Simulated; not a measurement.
# ZnH2, BLYP: a self-consistent calculation at fixed positions

Program: an electronic-structure code (development build), plane waves with its own PAW datasets. The cell is a known structure type with other elements put in, then strained and with its atoms displaced. It was generated, and needn't be a real material.

## Input

Lengths are in Å, energies in eV and positions fractional. Keys for the starting density, mixing and convergence are left out.

```yaml
crystal:
  lattice:
    - [2.675389, 0.049138, 0.028259]
    - [-1.29514, 2.345416, -0.059041]
    - [0.016638, -1.662584, 4.539363]
  atoms:
    - { symbol: Zn, position: [0.009997, 0.033501, 0.004756] }
    - { symbol: H, position: [0.195784, 0.453921, 0.77469] }
    - { symbol: H, position: [0.751343, 0.479301, 0.225342] }
kpoints:
  mp_grid: { grid: [8, 8, 4], shift: [0.5, 0.0, 0.0] }
magnetization:
  spin_polarized: false
scf:
  occupations: { method: fermi_dirac, width: 0.0382 }
  lower_state_search: "off"
hamiltonian:
  pseudopotentials: { kind: paw }
  xc: blyp
basis:
  ecutwfc: 420
```

## Result

- Free energy: -3359.2280 eV per cell, -1119.7427 eV per atom (its zero depends on the PAW datasets)
- Energy extrapolated to zero smearing: -3359.2280 eV per cell
- Valence electrons: 14
- k-points at the start of the run: 128
- Spin: not polarised

Electrons near each atom are the smooth valence density's integral over a sphere (radii in Å: Zn 1.40, H 0.66). The spheres may overlap, only waves up to 11 Å⁻¹ are summed, and the values aren't ionic charges.

| Atom | Electrons |
|---|---|
| Zn 1 | 11.58 |
| H 2 | 0.68 |
| H 3 | 0.69 |

Long-wave Fourier components of the smooth valence density, as its integral over the cell times exp(-iG·r), in electrons:

| h k l | d, Å | Re | Im |
|---|---|---|---|
| 0 0 1 | 4.506 | 10.2 | -0.29 |
| 0 1 -1 | 2.347 | 6.83 | -1.37 |
| 1 0 0 | 2.330 | 7.35 | -0.42 |
| 0 0 2 | 2.253 | 6.01 | -0.42 |
| 1 -1 0 | 2.246 | 6.78 | 1.04 |
| 1 0 -1 | 2.233 | 5.93 | -0.42 |
| 0 1 0 | 2.208 | 5.69 | -1.70 |
| 1 -1 1 | 2.196 | 5.75 | 0.87 |
| 0 1 -2 | 1.974 | 7.09 | -0.76 |
| 1 0 1 | 1.938 | 7.13 | -0.42 |
| 1 -1 -1 | 1.865 | 6.75 | 1.03 |
| 1 -1 2 | 1.781 | 5.53 | 0.53 |
| 1 0 -2 | 1.780 | 5.35 | -0.10 |
| 0 1 1 | 1.749 | 5.38 | -1.39 |

This state isn't known to be the ground state.
